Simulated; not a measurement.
# O3VCu, PBE +U: a self-consistent calculation at fixed positions

Program: an electronic-structure code (development build), plane waves with its own PAW datasets. The cell matches entry 1526340 of the Crystallography Open Database, at 1.039 times its volume per atom.

## Input

Lengths are in Å, energies in eV and positions fractional. Keys for the starting density, mixing and convergence are left out.

```yaml
crystal:
  lattice:
    - [5.02872408, 0.0, 0.0]
    - [2.40480502, 4.91533823, 0.0]
    - [-2.43733989, 1.16150095, 4.183253]
  atoms:
    - { symbol: O, position: [0.3546, 0.2248, 0.9717] }
    - { symbol: V, position: [0.2087, 0.9368, 0.852], spin: 0.17 }
    - { symbol: O, position: [0.0112, 0.7636, 0.5628] }
    - { symbol: O, position: [0.2734, 0.7679, 0.2073] }
    - { symbol: Cu, position: [0.2214, 0.429, 0.3612], spin: -4.0 }
kpoints:
  mp_grid: { grid: [5, 4, 4], shift: [0.0, 0.5, 0.5] }
magnetization:
  spin_polarized: true
scf:
  occupations: { method: fermi_dirac }
hamiltonian:
  pseudopotentials: { kind: paw }
  xc: pbe
  hubbard:
    projectors: all-electron-ortho-atomic
    sites:
      - { species: Cu, l: d, u: 7.58, j: 0.56 }
      - { species: V, l: d, u: 7.01, j: 0.48 }
basis:
  ecutwfc: 420
```

## Result

- Free energy: -11228.7619 eV per cell, -2245.7524 eV per atom (its zero depends on the PAW datasets)
- Valence electrons: 50
- Spin: collinear
- Total spin moment of the cell: about 0.0 μB

Electrons near each atom are the smooth valence density's integral over a sphere (radii in Å: O 0.95, V 1.40, Cu 1.40). The spheres may overlap, only waves up to 11 Å⁻¹ are summed, and the values aren't ionic charges. The spin moments are the program's own, from other spheres that don't overlap.

| Atom | Electrons | Spin moment, μB |
|---|---|---|
| O 1 | 5.39 | -0.60 |
| V 2 | 12.57 | 1.35 |
| O 3 | 5.50 | -0.53 |
| O 4 | 5.51 | -0.52 |
| Cu 5 | 18.02 | -0.07 |

Long-wave Fourier components of the smooth valence density, as the integral over the cell of the density times exp(-iG·r), in electrons:

| h k l | d, Å | Re | Im |
|---|---|---|---|
| 0 1 0 | 4.736 | -3.75 | 2.23 |
| 0 0 1 | 4.183 | -2.95 | -6.86 |
| 1 0 -1 | 4.143 | 0.28 | -2.50 |
| 1 1 0 | 4.142 | -2.36 | 11.9 |
| 1 0 0 | 3.795 | 6.47 | -34.1 |
| 1 1 -1 | 3.673 | -6.40 | -21.4 |
| 0 1 1 | 3.658 | 10.4 | 15.6 |
| 0 1 -1 | 2.787 | 16.9 | -16.5 |
| 1 -1 -1 | 2.757 | -20.3 | -13.4 |
| 1 2 0 | 2.709 | 17.6 | -1.65 |
| 1 1 1 | 2.526 | 14.9 | -6.81 |
| 2 1 -1 | 2.513 | -13.4 | -4.38 |
| 1 0 -2 | 2.489 | -18.3 | 3.58 |
| 1 -1 0 | 2.427 | 1.37 | -0.78 |

This state isn't known to be the ground state.
